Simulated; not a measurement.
# CrCl2O2H4, PBE +U: a self-consistent calculation at fixed positions

Program: an electronic-structure code (development build), plane waves with its own PAW datasets. The cell is a known structure type with other elements put in, at an estimated volume. It was generated, and needn't be a real material.

## Input

Lengths are in Å, energies in eV and positions fractional. Keys for the starting density, mixing and convergence are left out.

```yaml
crystal:
  lattice:
    - [3.67499513, 4.3184181, 0.0]
    - [3.67499513, -4.3184181, 0.0]
    - [0.47533717, 0.0, -3.57196903]
  atoms:
    - { symbol: Cr, position: [0.0, 0.0, 0.0] }
    - { symbol: Cl, position: [0.2373, 0.2373, 0.4418] }
    - { symbol: Cl, position: [0.7627, 0.7627, 0.5582] }
    - { symbol: O, position: [0.2378, 0.7622, 0.0] }
    - { symbol: O, position: [0.7622, 0.2378, 0.0] }
    - { symbol: H, position: [0.376155, 0.759709, 0.818848] }
    - { symbol: H, position: [0.240291, 0.623845, 0.181152] }
    - { symbol: H, position: [0.623845, 0.240291, 0.181152] }
    - { symbol: H, position: [0.759709, 0.376155, 0.818848] }
kpoints:
  mp_grid: { grid: [3, 3, 5], shift: [0.0, 0.0, 0.5] }
magnetization:
  spin_polarized: true
scf:
  occupations: { method: fermi_dirac }
hamiltonian:
  pseudopotentials: { kind: paw }
  xc: pbe
  hubbard:
    projectors: all-electron-ortho-atomic
    sites:
      - { species: Cr, l: d, u_eff: 6.94 }
      - { species: O, l: p, u_eff: 4.58 }
      - { species: Cl, l: p, u_eff: 0.0 }
    v: [{ species: [Cr, Cl], l: [d, p], v: 0.79, r_cut: 2.979 }]
basis:
  ecutwfc: 420
```

## Result

- Free energy: -6734.0584 eV per cell, -748.2287 eV per atom (its zero depends on the PAW datasets)
- Energy extrapolated to zero smearing: -6734.0584 eV per cell
- Valence electrons: 44
- k-points at the start of the run: 23 (the crystal's symmetry wasn't imposed)
- Spin: collinear
- Total spin moment of the cell: about 4.0 μB

Electrons near each atom are the smooth valence density's integral over a sphere (radii in Å: Cr 1.40, Cl 1.28, O 0.95, H 0.66). The spheres may overlap, only waves up to 11 Å⁻¹ are summed, and the values aren't ionic charges. The spin moments are the program's own, from other spheres that don't overlap.

| Atom | Electrons | Spin moment, μB |
|---|---|---|
| Cr 1 | 13.11 | 3.15 |
| Cl 2 | 6.29 | 0.01 |
| Cl 3 | 6.29 | 0.01 |
| O 4 | 6.06 | 0.00 |
| O 5 | 6.06 | 0.00 |
| H 6 | 1.00 | 0.00 |
| H 7 | 1.00 | 0.00 |
| H 8 | 1.00 | 0.00 |
| H 9 | 1.00 | 0.00 |

Long-wave Fourier components of the smooth valence density, as the integral over the cell of the density times exp(-iG·r), in electrons:

| h k l | d, Å | Re | Im |
|---|---|---|---|
| 0 1 0 | 5.569 | 12.9 | 0.00 |
| 1 0 0 | 5.569 | 12.9 | 0.00 |
| 1 -1 0 | 4.318 | 8.84 | 0.00 |
| 1 1 0 | 3.643 | 13.0 | 0.00 |
| 0 0 1 | 3.572 | 13.0 | 0.00 |
| 0 1 1 | 3.155 | 6.46 | 0.00 |
| 1 0 1 | 3.155 | 6.46 | 0.00 |
| 0 1 -1 | 2.878 | 11.6 | 0.00 |
| 1 0 -1 | 2.878 | 11.6 | 0.00 |
| 0 2 0 | 2.784 | -6.76 | 0.00 |
| 2 0 0 | 2.784 | -6.76 | 0.00 |
| 1 -1 1 | 2.752 | -6.10 | 0.00 |
| 1 -1 -1 | 2.752 | -6.10 | 0.00 |
| 1 1 1 | 2.737 | 24.1 | 0.00 |

This state isn't known to be the ground state.
